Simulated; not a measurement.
# Cd8GaBaGeH, PBE: a self-consistent calculation at fixed positions

Program: an electronic-structure code (development build), plane waves with its own PAW datasets. The cell is a stack of two films. It was generated, and needn't be a real material.

## Input

Lengths are in Å, energies in eV and positions fractional. Keys for the starting density, mixing and convergence are left out.

```yaml
crystal:
  lattice:
    - [3.708759, 0.10862, 0.003208]
    - [1.76031, -3.160864, -0.012773]
    - [0.019873, 0.102834, 23.028405]
  atoms:
    - { symbol: Cd, position: [0.874059, 0.461034, 0.035266] }
    - { symbol: Cd, position: [0.762447, 0.571286, 0.202217] }
    - { symbol: Cd, position: [0.840733, 0.530914, 0.361404] }
    - { symbol: Cd, position: [0.794414, 0.535114, 0.521696] }
    - { symbol: Cd, position: [0.102714, 0.857042, 0.132572] }
    - { symbol: Cd, position: [0.129886, 0.889042, 0.279912] }
    - { symbol: Cd, position: [0.131435, 0.860782, 0.45283] }
    - { symbol: Cd, position: [0.152257, 0.825447, 0.610448] }
    - { symbol: Ga, position: [0.920475, 0.930674, 0.76661] }
    - { symbol: Ba, position: [0.317183, 0.302316, 0.923156] }
    - { symbol: Ge, position: [0.636411, 0.713185, 0.743133] }
    - { symbol: H, position: [0.839864, 0.108099, 0.883994] }
kpoints:
  mp_grid: { grid: [6, 6, 1], shift: [0.5, 0.0, 0.5] }
magnetization:
  spin_polarized: false
scf:
  occupations: { method: fermi_dirac, width: 0.0824 }
  lower_state_search: "off"
hamiltonian:
  pseudopotentials: { kind: paw }
  xc: pbe
basis:
  ecutwfc: 420
```

## Result

- Free energy: -80069.3518 eV per cell, -6672.4460 eV per atom (its zero depends on the PAW datasets)
- Energy extrapolated to zero smearing: -80069.3140 eV per cell
- Valence electrons: 198
- k-points at the start of the run: 18
- Spin: not polarised

Electrons near each atom are the smooth valence density's integral over a sphere (radii in Å: Cd 1.40, Ga 1.40, Ba 1.40, Ge 1.40, H 0.66). The spheres may overlap, only waves up to 11 Å⁻¹ are summed, and the values aren't ionic charges.

| Atom | Electrons |
|---|---|
| Cd 1 | 18.74 |
| Cd 2 | 18.95 |
| Cd 3 | 18.76 |
| Cd 4 | 18.87 |
| Cd 5 | 18.85 |
| Cd 6 | 18.84 |
| Cd 7 | 18.87 |
| Cd 8 | 18.61 |
| Ga 9 | 13.74 |
| Ba 10 | 7.54 |
| Ge 11 | 14.48 |
| H 12 | 0.71 |

Long-wave Fourier components of the smooth valence density, as its integral over the cell times exp(-iG·r), in electrons:

| h k l | d, Å | Re | Im |
|---|---|---|---|
| 0 0 1 | 23.028 | -21.7 | -31.1 |
| 0 0 2 | 11.514 | -3.94 | -15.9 |
| 0 0 3 | 7.676 | -10.1 | -11.2 |
| 0 0 4 | 5.757 | 21.2 | -6.68 |
| 0 0 5 | 4.606 | 6.82 | 17.0 |
| 0 0 6 | 3.838 | -12.0 | 5.85 |
| 1 0 0 | 3.293 | 62.3 | 18.3 |
| 0 0 7 | 3.290 | -9.61 | -42.5 |
| 1 0 1 | 3.262 | -8.38 | -17.4 |
| 1 0 -1 | 3.257 | -8.12 | 28.2 |
| 0 1 0 | 3.211 | -13.2 | 61.3 |
| 0 1 -1 | 3.184 | -10.9 | -38.2 |
| 0 1 1 | 3.176 | 3.22 | -9.84 |
| 1 0 2 | 3.171 | 3.39 | -12.8 |

This state isn't known to be the ground state.
